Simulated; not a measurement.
# B3La3Pt6, a composed functional: a self-consistent calculation at fixed positions

Program: an electronic-structure code (development build), plane waves with its own PAW datasets. The cell is disordered. It was generated, and needn't be a real material.

## Input

Lengths are in Å, energies in eV and positions fractional. Keys for the starting density, mixing and convergence are left out.

```yaml
crystal:
  lattice:
    - [5.723149, 1.056169, 0.942148]
    - [0.56873, 6.411956, -1.301539]
    - [1.024139, 0.936508, 6.203726]
  atoms:
    - { symbol: B, position: [0.073137, 0.207579, 0.067197] }
    - { symbol: B, position: [0.894581, 0.048624, 0.954423] }
    - { symbol: B, position: [0.342954, 0.385737, 0.222544] }
    - { symbol: La, position: [0.493718, 0.880583, 0.676353] }
    - { symbol: La, position: [0.746634, 0.579611, 0.170961] }
    - { symbol: La, position: [0.178435, 0.918916, 0.321934] }
    - { symbol: Pt, position: [0.371399, 0.469279, 0.553393] }
    - { symbol: Pt, position: [0.686191, 0.142546, 0.320511] }
    - { symbol: Pt, position: [0.970375, 0.745652, 0.746964] }
    - { symbol: Pt, position: [0.2721, 0.583088, 0.963514] }
    - { symbol: Pt, position: [0.620361, 0.252072, 0.832386] }
    - { symbol: Pt, position: [0.077402, 0.240573, 0.700591] }
kpoints:
  mp_grid: { grid: [4, 3, 3], shift: [0.5, 0.0, 0.0] }
magnetization:
  spin_polarized: false
scf:
  occupations: { method: gaussian, width: 0.0654 }
  lower_state_search: "off"
hamiltonian:
  pseudopotentials: { kind: paw }
  xc: { exchange: r2scan, correlation: pbesol }
basis:
  ecutwfc: 500
```

## Result

- Free energy: -94600.3237 eV per cell, -7883.3603 eV per atom (its zero depends on the PAW datasets)
- Energy extrapolated to zero smearing: -94600.3163 eV per cell
- Valence electrons: 150
- k-points at the start of the run: 18
- Spin: not polarised

Electrons near each atom are the smooth valence density's integral over a sphere (radii in Å: B 1.15, La 1.40, Pt 1.40). The spheres may overlap, only waves up to 11 Å⁻¹ are summed, and the values aren't ionic charges.

| Atom | Electrons |
|---|---|
| B 1 | 2.63 |
| B 2 | 2.87 |
| B 3 | 2.51 |
| La 4 | 8.36 |
| La 5 | 8.34 |
| La 6 | 8.35 |
| Pt 7 | 17.45 |
| Pt 8 | 17.16 |
| Pt 9 | 17.24 |
| Pt 10 | 17.35 |
| Pt 11 | 17.16 |
| Pt 12 | 17.24 |

Long-wave Fourier components of the smooth valence density, as the integral over the cell of the density times exp(-iG·r), in electrons:

| h k l | d, Å | Re | Im |
|---|---|---|---|
| 0 1 0 | 6.347 | -11.8 | -14.4 |
| 0 0 1 | 5.936 | -1.90 | 28.9 |
| 1 0 0 | 5.364 | -2.95 | -7.00 |
| 1 0 1 | 4.954 | 17.9 | 14.3 |
| 1 1 0 | 4.734 | 23.7 | 33.6 |
| 0 1 -1 | 4.628 | -9.03 | 15.8 |
| 1 1 1 | 4.183 | -3.96 | -3.65 |
| 0 1 1 | 4.092 | -7.26 | -2.25 |
| 1 -1 1 | 3.676 | -12.9 | 3.23 |
| 1 -1 0 | 3.663 | -4.57 | 8.29 |
| 1 0 -1 | 3.420 | -6.05 | -8.03 |
| 1 1 -1 | 3.355 | 11.1 | 7.88 |
| 0 2 0 | 3.174 | -15.1 | -14.4 |
| 1 0 2 | 3.108 | -28.5 | -31.1 |

This state isn't known to be the ground state.
